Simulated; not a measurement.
# Cu3SbS4, r2SCAN: a self-consistent calculation at fixed positions

Program: an electronic-structure code (development build), plane waves with its own PAW datasets. The cell matches entry 9011133 of the Crystallography Open Database, at 1.012 times its volume per atom.

## Input

Lengths are in Å, energies in eV and positions fractional. Keys for the starting density, mixing and convergence are left out.

```yaml
crystal:
  lattice:
    - [-2.70288004, 2.70288004, 5.39772924]
    - [2.70288004, -2.70288004, 5.39772924]
    - [2.70288004, 2.70288004, -5.39772924]
  atoms:
    - { symbol: Cu, position: [0.5, 0.5, 0.0] }
    - { symbol: Cu, position: [0.75, 0.25, 0.5] }
    - { symbol: Cu, position: [0.25, 0.75, 0.5] }
    - { symbol: Sb, position: [0.0, 0.0, 0.0] }
    - { symbol: S, position: [0.387, 0.387, 0.51] }
    - { symbol: S, position: [0.613, 0.123, 0.0] }
    - { symbol: S, position: [0.877, 0.877, 0.49] }
    - { symbol: S, position: [0.123, 0.613, 0.0] }
kpoints:
  mp_grid: { grid: [4, 4, 5], shift: [0.5, 0.5, 0.5] }
magnetization:
  spin_polarized: true
scf:
  occupations: { method: fermi_dirac }
hamiltonian:
  pseudopotentials: { kind: paw }
  xc: r2scan
basis:
  ecutwfc: 500
```

## Result

- Free energy: -30018.5582 eV per cell, -3752.3198 eV per atom (its zero depends on the PAW datasets)
- Energy extrapolated to zero smearing: -30018.5438 eV per cell
- Valence electrons: 96
- k-points at the start of the run: 26
- Spin: collinear, with every site's spin moment under 0.01 μB

Electrons near each atom are the smooth valence density's integral over a sphere (radii in Å: Cu 1.40, Sb 1.40, S 1.32). The spheres may overlap, only waves up to 11 Å⁻¹ are summed, and the values aren't ionic charges.

| Atom | Electrons |
|---|---|
| Cu 1 | 18.62 |
| Cu 2 | 18.79 |
| Cu 3 | 18.79 |
| Sb 4 | 13.18 |
| S 5 | 5.46 |
| S 6 | 5.46 |
| S 7 | 5.46 |
| S 8 | 5.46 |

Long-wave Fourier components of the smooth valence density, as its integral over the cell times exp(-iG·r), in electrons:

| h k l | d, Å | Re | Im |
|---|---|---|---|
| 1 1 -1 | 5.398 | -6.73 | 0.00 |
| 0 1 0 | 4.834 | -5.66 | 0.00 |
| 0 1 -1 | 4.834 | -5.66 | 0.00 |
| 1 0 0 | 4.834 | -5.66 | 0.00 |
| 1 0 -1 | 4.834 | -5.66 | 0.00 |
| 0 0 1 | 3.822 | -5.68 | 0.00 |
| 1 -1 0 | 3.822 | -5.68 | 0.00 |
| 0 2 -1 | 3.119 | 53.5 | -11.1 |
| 1 1 0 | 3.119 | 53.5 | 11.1 |
| 1 1 -2 | 3.119 | 53.5 | 11.1 |
| 2 0 -1 | 3.119 | 53.5 | -11.1 |
| 1 2 -2 | 2.995 | -5.67 | 0.00 |
| 1 2 -1 | 2.995 | -5.67 | 0.00 |
| 2 1 -2 | 2.995 | -5.67 | 0.00 |

This state isn't known to be the ground state.
